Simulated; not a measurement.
# GeSm, PBE: a self-consistent calculation at fixed positions

Program: an electronic-structure code (development build), plane waves with its own PAW datasets. The cell is a known structure type with other elements put in, at an estimated volume. It was generated, and needn't be a real material.

## Input

Lengths are in Å, energies in eV and positions fractional. Keys for the starting density, mixing and convergence are left out.

```yaml
crystal:
  lattice:
    - [0.0, 3.028214, 3.028214]
    - [3.028214, 0.0, 3.028214]
    - [3.028214, 3.028214, 0.0]
  atoms:
    - { symbol: Ge, position: [0.5, 0.5, 0.5] }
    - { symbol: Sm, position: [0.0, 0.0, 0.0] }
kpoints:
  mp_grid: { grid: [5, 5, 5], shift: [0.0, 0.0, 0.0] }
magnetization:
  spin_polarized: false
scf:
  occupations: { method: fermi_dirac }
  lower_state_search: "off"
hamiltonian:
  pseudopotentials: { kind: paw }
  xc: pbe
basis:
  ecutwfc: 420
```

## Result

- Free energy: -12536.1908 eV per cell, -6268.0954 eV per atom (its zero depends on the PAW datasets)
- Energy extrapolated to zero smearing: -12535.8059 eV per cell
- Valence electrons: 30
- k-points at the start of the run: 10
- Spin: not polarised

Electrons near each atom are the smooth valence density's integral over a sphere (radii in Å: Ge 1.40, Sm 1.40). The spheres may overlap, only waves up to 11 Å⁻¹ are summed, and the values aren't ionic charges.

| Atom | Electrons |
|---|---|
| Ge 1 | 12.91 |
| Sm 2 | 13.63 |

Long-wave Fourier components of the smooth valence density, as the integral over the cell of the density times exp(-iG·r), in electrons:

| h k l | d, Å | Re | Im |
|---|---|---|---|
| 0 1 0 | 3.497 | -0.67 | 0.00 |
| 1 0 0 | 3.497 | -0.67 | 0.00 |
| 1 1 1 | 3.497 | -0.67 | 0.00 |
| 0 0 1 | 3.497 | -0.67 | 0.00 |
| 0 1 1 | 3.028 | 18.4 | 0.00 |
| 1 0 1 | 3.028 | 18.4 | 0.00 |
| 1 1 0 | 3.028 | 18.4 | 0.00 |
| 1 1 2 | 2.141 | 13.4 | 0.00 |
| 1 -1 0 | 2.141 | 13.4 | 0.00 |
| 0 1 -1 | 2.141 | 13.4 | 0.00 |
| 1 0 -1 | 2.141 | 13.4 | 0.00 |
| 1 2 1 | 2.141 | 13.4 | 0.00 |
| 2 1 1 | 2.141 | 13.4 | 0.00 |
| 0 2 1 | 1.826 | -2.41 | 0.00 |

This state isn't known to be the ground state. Spin polarisation was switched off, and a magnetic state may lie much lower.
